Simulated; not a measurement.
# Cu2O4Ca4Cl4, revPBE +U: a self-consistent calculation at fixed positions

Program: an electronic-structure code (development build), plane waves with its own PAW datasets. The cell is a slab in vacuum. It was generated, and needn't be a real material.

## Input

Lengths are in Å, energies in eV and positions fractional. Keys for the starting density, mixing and convergence are left out.

```yaml
crystal:
  lattice:
    - [3.741034, 0.0, 0.0]
    - [2.363113, 7.602187, 0.0]
    - [0.0, 0.0, 23.53223463]
  atoms:
    - { symbol: Cu, position: [0.989494, 0.021641, 0.39055171], spin: 1.0 }
    - { symbol: Cu, position: [0.916448, 0.149067, 0.54227905], spin: 1.0 }
    - { symbol: O, position: [0.928787, 0.09481, 0.46968538], spin: 0.0 }
    - { symbol: O, position: [0.857135, 0.222392, 0.63221664], spin: 0.0 }
    - { symbol: O, position: [0.487937, 0.043828, 0.39476845], spin: 0.0 }
    - { symbol: O, position: [0.429436, 0.16306, 0.53918687], spin: 0.0 }
    - { symbol: Ca, position: [0.353727, 0.306103, 0.45490804], spin: 0.0 }
    - { symbol: Ca, position: [0.255303, 0.421881, 0.61798437], spin: 0.0 }
    - { symbol: Ca, position: [0.513543, 0.915374, 0.48354555], spin: 0.0 }
    - { symbol: Ca, position: [0.453661, 0.028554, 0.63879334], spin: 0.0 }
    - { symbol: Cl, position: [0.138224, 0.681288, 0.4225382], spin: 0.0 }
    - { symbol: Cl, position: [0.076115, 0.821886, 0.5771406], spin: 0.0 }
    - { symbol: Cl, position: [0.810376, 0.398515, 0.36120667], spin: 0.0 }
    - { symbol: Cl, position: [0.706934, 0.515911, 0.52188412], spin: 0.0 }
kpoints:
  mp_grid: { grid: [5, 3, 1], shift: [0.5, 0.5, 0.0] }
magnetization:
  spin_polarized: true
scf:
  occupations: { method: fermi_dirac }
hamiltonian:
  pseudopotentials: { kind: paw }
  xc: revpbe
  hubbard:
    projectors: all-electron-ortho-atomic
    sites: [{ species: Cu, l: d, u: 6.56, j: 0.7 }]
efield:
  axis: 3
  dipole_correction: true
  amplitude: 0.11
basis:
  ecutwfc: 420
```

## Result

- Free energy: -27150.3451 eV per cell, -1939.3104 eV per atom (its zero depends on the PAW datasets)
- Energy extrapolated to zero smearing: -27150.2719 eV per cell
- Valence electrons: 130
- k-points at the start of the run: 8
- Spin: collinear
- Total spin moment of the cell: about 0.8 μB

Electrons near each atom are the smooth valence density's integral over a sphere (radii in Å: Cu 1.40, O 0.95, Ca 1.40, Cl 1.28). The spheres may overlap, only waves up to 11 Å⁻¹ are summed, and the values aren't ionic charges. The spin moments are the program's own, from other spheres that don't overlap.

| Atom | Electrons | Spin moment, μB |
|---|---|---|
| Cu 1 | 18.92 | 0.55 |
| Cu 2 | 19.79 | -0.06 |
| O 3 | 5.78 | 0.04 |
| O 4 | 5.61 | -0.01 |
| O 5 | 5.66 | 0.19 |
| O 6 | 5.75 | -0.02 |
| Ca 7 | 8.56 | 0.00 |
| Ca 8 | 8.38 | -0.01 |
| Ca 9 | 8.68 | 0.00 |
| Ca 10 | 8.48 | -0.01 |
| Cl 11 | 6.20 | 0.09 |
| Cl 12 | 6.28 | -0.01 |
| Cl 13 | 6.10 | 0.24 |
| Cl 14 | 6.26 | 0.00 |

Long-wave Fourier components of the smooth valence density, as its integral over the cell times exp(-iG·r), in electrons:

| h k l | d, Å | Re | Im |
|---|---|---|---|
| 0 0 1 | 23.532 | -110 | -0.09 |
| 0 0 2 | 11.766 | 60.7 | 1.31 |
| 0 0 3 | 7.844 | -9.48 | -2.50 |
| 0 1 0 | 7.602 | 37.0 | -33.8 |
| 0 1 1 | 7.234 | -26.5 | 23.9 |
| 0 1 -1 | 7.234 | -37.1 | 32.5 |
| 0 1 2 | 6.385 | 9.86 | -6.97 |
| 0 1 -2 | 6.385 | 27.1 | -23.2 |
| 0 0 4 | 5.883 | -20.5 | 1.06 |
| 0 1 3 | 5.459 | 5.69 | -6.68 |
| 0 1 -3 | 5.459 | -12.2 | 11.9 |
| 0 0 5 | 4.706 | 22.4 | 4.49 |
| 0 1 4 | 4.653 | -14.6 | 7.54 |
| 0 1 -4 | 4.653 | -0.11 | -2.42 |

This state isn't known to be the ground state.
